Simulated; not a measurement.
# BaSm2CoO5, PBE: a self-consistent calculation at fixed positions

Program: an electronic-structure code (development build), plane waves with its own PAW datasets. The cell matches entry 2002440 of the Crystallography Open Database, at 1.006 times its volume per atom.

## Input

Lengths are in Å, energies in eV and positions fractional. Keys for the starting density, mixing and convergence are left out.

```yaml
crystal:
  lattice:
    - [0.0, 5.914129, 0.0]
    - [3.795142, 0.0, 0.0]
    - [1.897571, 2.957065, -5.862532]
  atoms:
    - { symbol: Ba, position: [0.0, 0.0, 0.0] }
    - { symbol: Sm, position: [0.7033, 0.2033, 0.5934] }
    - { symbol: Sm, position: [0.2967, 0.7967, 0.4066] }
    - { symbol: Co, position: [0.5, 0.5, 0.0] }
    - { symbol: O, position: [0.5, 0.0, 0.0] }
    - { symbol: O, position: [0.11, 0.353, 0.294] }
    - { symbol: O, position: [0.596, 0.353, 0.294] }
    - { symbol: O, position: [0.89, 0.647, 0.706] }
    - { symbol: O, position: [0.404, 0.647, 0.706] }
kpoints:
  mp_grid: { grid: [4, 5, 3], shift: [0.0, 0.5, 0.0] }
magnetization:
  spin_polarized: false
scf:
  occupations: { method: fermi_dirac }
  lower_state_search: "off"
hamiltonian:
  pseudopotentials: { kind: paw }
  xc: pbe
basis:
  ecutwfc: 420
```

## Result

- Free energy: -30403.2250 eV per cell, -3378.1361 eV per atom (its zero depends on the PAW datasets)
- Energy extrapolated to zero smearing: -30402.4505 eV per cell
- Valence electrons: 89
- k-points at the start of the run: 31
- Spin: not polarised

Electrons near each atom are the smooth valence density's integral over a sphere (radii in Å: Ba 1.40, Sm 1.40, Co 1.39, O 0.95). The spheres may overlap, only waves up to 11 Å⁻¹ are summed, and the values aren't ionic charges.

| Atom | Electrons |
|---|---|
| Ba 1 | 7.35 |
| Sm 2 | 13.80 |
| Sm 3 | 13.80 |
| Co 4 | 16.92 |
| O 5 | 5.73 |
| O 6 | 5.61 |
| O 7 | 5.61 |
| O 8 | 5.61 |
| O 9 | 5.61 |

Long-wave Fourier components of the smooth valence density, as its integral over the cell times exp(-iG·r), in electrons:

| h k l | d, Å | Re | Im |
|---|---|---|---|
| 0 0 1 | 5.862 | 0.24 | 0.00 |
| 1 0 0 | 5.280 | -21.9 | 0.00 |
| 1 0 1 | 5.280 | -21.9 | 0.00 |
| 0 1 0 | 3.611 | -10.2 | 0.00 |
| 0 1 1 | 3.611 | -10.2 | 0.00 |
| 1 0 -1 | 3.261 | 1.46 | 0.00 |
| 1 0 2 | 3.261 | 1.46 | 0.00 |
| 1 1 1 | 3.194 | -5.64 | 0.00 |
| 1 -1 0 | 3.194 | -5.64 | 0.00 |
| 2 0 1 | 2.957 | 19.4 | 0.00 |
| 0 0 2 | 2.931 | 11.5 | 0.00 |
| 1 1 0 | 2.805 | 24.2 | 0.00 |
| 1 1 2 | 2.805 | 24.2 | 0.00 |
| 1 -1 1 | 2.805 | 24.2 | 0.00 |

This state isn't known to be the ground state.
